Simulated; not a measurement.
# Ca6Se2O2, a composed functional: a self-consistent calculation at fixed positions

Program: an electronic-structure code (development build), plane waves with its own PAW datasets. The cell is a known structure type with other elements put in, at an estimated volume. It was generated, and needn't be a real material.

## Input

Lengths are in Å, energies in eV and positions fractional. Keys for the starting density, mixing and convergence are left out.

```yaml
crystal:
  lattice:
    - [-3.395996, 3.395996, 4.802648]
    - [3.395996, -3.395996, 4.802648]
    - [3.395996, 3.395996, -4.802648]
  atoms:
    - { symbol: Ca, position: [0.25, 0.22173, 0.97173] }
    - { symbol: Ca, position: [0.75, 0.77827, 0.02827] }
    - { symbol: Ca, position: [0.26402, 0.26402, 0.5] }
    - { symbol: Ca, position: [0.23598, 0.73598, 0.0] }
    - { symbol: Ca, position: [0.73598, 0.73598, 0.5] }
    - { symbol: Ca, position: [0.76402, 0.26402, 0.0] }
    - { symbol: Se, position: [0.25, 0.74974, 0.49974] }
    - { symbol: Se, position: [0.75, 0.25026, 0.50026] }
    - { symbol: O, position: [0.0, 0.0, 0.0] }
    - { symbol: O, position: [0.5, 0.5, 0.0] }
kpoints:
  mp_grid: { grid: [3, 3, 4], shift: [0.5, 0.5, 0.5] }
magnetization:
  spin_polarized: false
scf:
  occupations: { method: gaussian, width: 0.0108 }
  lower_state_search: "off"
hamiltonian:
  pseudopotentials: { kind: paw }
  xc: { exchange: r2scan, correlation: pbesol }
basis:
  ecutwfc: 500
```

## Result

- Free energy: -23069.6291 eV per cell, -2306.9629 eV per atom (its zero depends on the PAW datasets)
- Energy extrapolated to zero smearing: -23069.6286 eV per cell
- Valence electrons: 104
- k-points at the start of the run: 18
- Spin: not polarised

Electrons near each atom are the smooth valence density's integral over a sphere (radii in Å: Ca 1.40, Se 1.40, O 0.95). The spheres may overlap, only waves up to 11 Å⁻¹ are summed, and the values aren't ionic charges.

| Atom | Electrons |
|---|---|
| Ca 1 | 8.51 |
| Ca 2 | 8.51 |
| Ca 3 | 8.51 |
| Ca 4 | 8.51 |
| Ca 5 | 8.51 |
| Ca 6 | 8.51 |
| Se 7 | 14.98 |
| Se 8 | 14.98 |
| O 9 | 5.71 |
| O 10 | 5.71 |

Long-wave Fourier components of the smooth valence density, as its integral over the cell times exp(-iG·r), in electrons:

| h k l | d, Å | Re | Im |
|---|---|---|---|
| 0 1 0 | 5.546 | -0.03 | 0.00 |
| 1 0 -1 | 5.546 | 0.04 | 0.00 |
| 0 0 1 | 4.803 | -1.62 | 0.00 |
| 1 -1 0 | 4.803 | -1.55 | 0.00 |
| 1 1 -1 | 4.803 | -1.82 | 0.00 |
| 1 -1 1 | 3.396 | 21.0 | 0.00 |
| 1 -1 -1 | 3.396 | 20.2 | 0.00 |
| 1 1 0 | 3.396 | 21.2 | 0.00 |
| 0 2 -1 | 3.396 | 21.1 | 0.00 |
| 1 1 -2 | 3.396 | 21.2 | 0.00 |
| 2 0 -1 | 3.396 | 21.2 | 0.00 |
| 0 1 1 | 2.896 | 3.87 | 0.00 |
| 0 1 -2 | 2.896 | -3.82 | 0.00 |
| 1 0 1 | 2.896 | 3.82 | 0.00 |

This state isn't known to be the ground state.
